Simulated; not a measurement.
# ZnWO6Sr2, a composed functional: a self-consistent calculation at fixed positions

Program: an electronic-structure code (development build), plane waves with its own PAW datasets. The cell is a slab in vacuum. It was generated, and needn't be a real material.

## Input

Lengths are in Å, energies in eV and positions fractional. Keys for the starting density, mixing and convergence are left out.

```yaml
crystal:
  lattice:
    - [5.517957, 0.0, 0.0]
    - [3.127928, 4.697204, 0.0]
    - [0.0, 0.0, 20.87724173]
  atoms:
    - { symbol: Zn, position: [0.540396, 0.538515, 0.40714191] }
    - { symbol: W, position: [0.211082, 0.197886, 0.52342311] }
    - { symbol: O, position: [0.410371, 0.385046, 0.46171119] }
    - { symbol: O, position: [0.0305, 0.572138, 0.59285809] }
    - { symbol: O, position: [0.019804, 0.016344, 0.5876852] }
    - { symbol: O, position: [0.405355, 0.818145, 0.47059711] }
    - { symbol: O, position: [0.571181, 0.014101, 0.5912789] }
    - { symbol: O, position: [0.835337, 0.37641, 0.46249299] }
    - { symbol: Sr, position: [0.536892, 0.539098, 0.58888536] }
    - { symbol: Sr, position: [0.876022, 0.872033, 0.47227937] }
kpoints:
  mp_grid: { grid: [4, 4, 1], shift: [0.5, 0.5, 0.0] }
magnetization:
  spin_polarized: false
scf:
  occupations: { method: fermi_dirac }
  lower_state_search: "off"
hamiltonian:
  pseudopotentials: { kind: paw }
  xc: { exchange: r2scan, correlation: pbesol }
efield:
  axis: 3
  dipole_correction: true
  amplitude: 0.299
basis:
  ecutwfc: 500
```

## Result

- Free energy: -24281.5929 eV per cell, -2428.1593 eV per atom (its zero depends on the PAW datasets)
- Energy extrapolated to zero smearing: -24281.5340 eV per cell
- Valence electrons: 82
- k-points at the start of the run: 8
- Spin: not polarised

Electrons near each atom are the smooth valence density's integral over a sphere (radii in Å: Zn 1.40, W 1.40, O 0.95, Sr 1.40). The spheres may overlap, only waves up to 11 Å⁻¹ are summed, and the values aren't ionic charges.

| Atom | Electrons |
|---|---|
| Zn 1 | 12.33 |
| W 2 | 11.93 |
| O 3 | 5.70 |
| O 4 | 5.45 |
| O 5 | 5.50 |
| O 6 | 5.71 |
| O 7 | 5.46 |
| O 8 | 5.72 |
| Sr 9 | 7.96 |
| Sr 10 | 8.01 |

Long-wave Fourier components of the smooth valence density, as its integral over the cell times exp(-iG·r), in electrons:

| h k l | d, Å | Re | Im |
|---|---|---|---|
| 0 0 1 | 20.877 | -74.1 | 4.73 |
| 0 0 2 | 10.439 | 53.1 | -6.90 |
| 0 0 3 | 6.959 | -26.6 | 5.01 |
| 0 0 4 | 5.219 | 2.68 | 0.63 |
| 1 1 0 | 4.918 | 6.24 | -7.29 |
| 1 1 1 | 4.787 | -7.26 | 0.79 |
| 1 1 -1 | 4.787 | -1.86 | 12.7 |
| 0 1 0 | 4.697 | -8.01 | -1.92 |
| 1 0 0 | 4.593 | -9.32 | -1.75 |
| 0 1 1 | 4.583 | 7.24 | 8.78 |
| 0 1 -1 | 4.583 | 5.16 | -3.64 |
| 1 0 1 | 4.486 | 9.85 | 8.26 |
| 1 0 -1 | 4.486 | 5.38 | -3.50 |
| 1 1 2 | 4.449 | 4.35 | 4.91 |

This state isn't known to be the ground state.
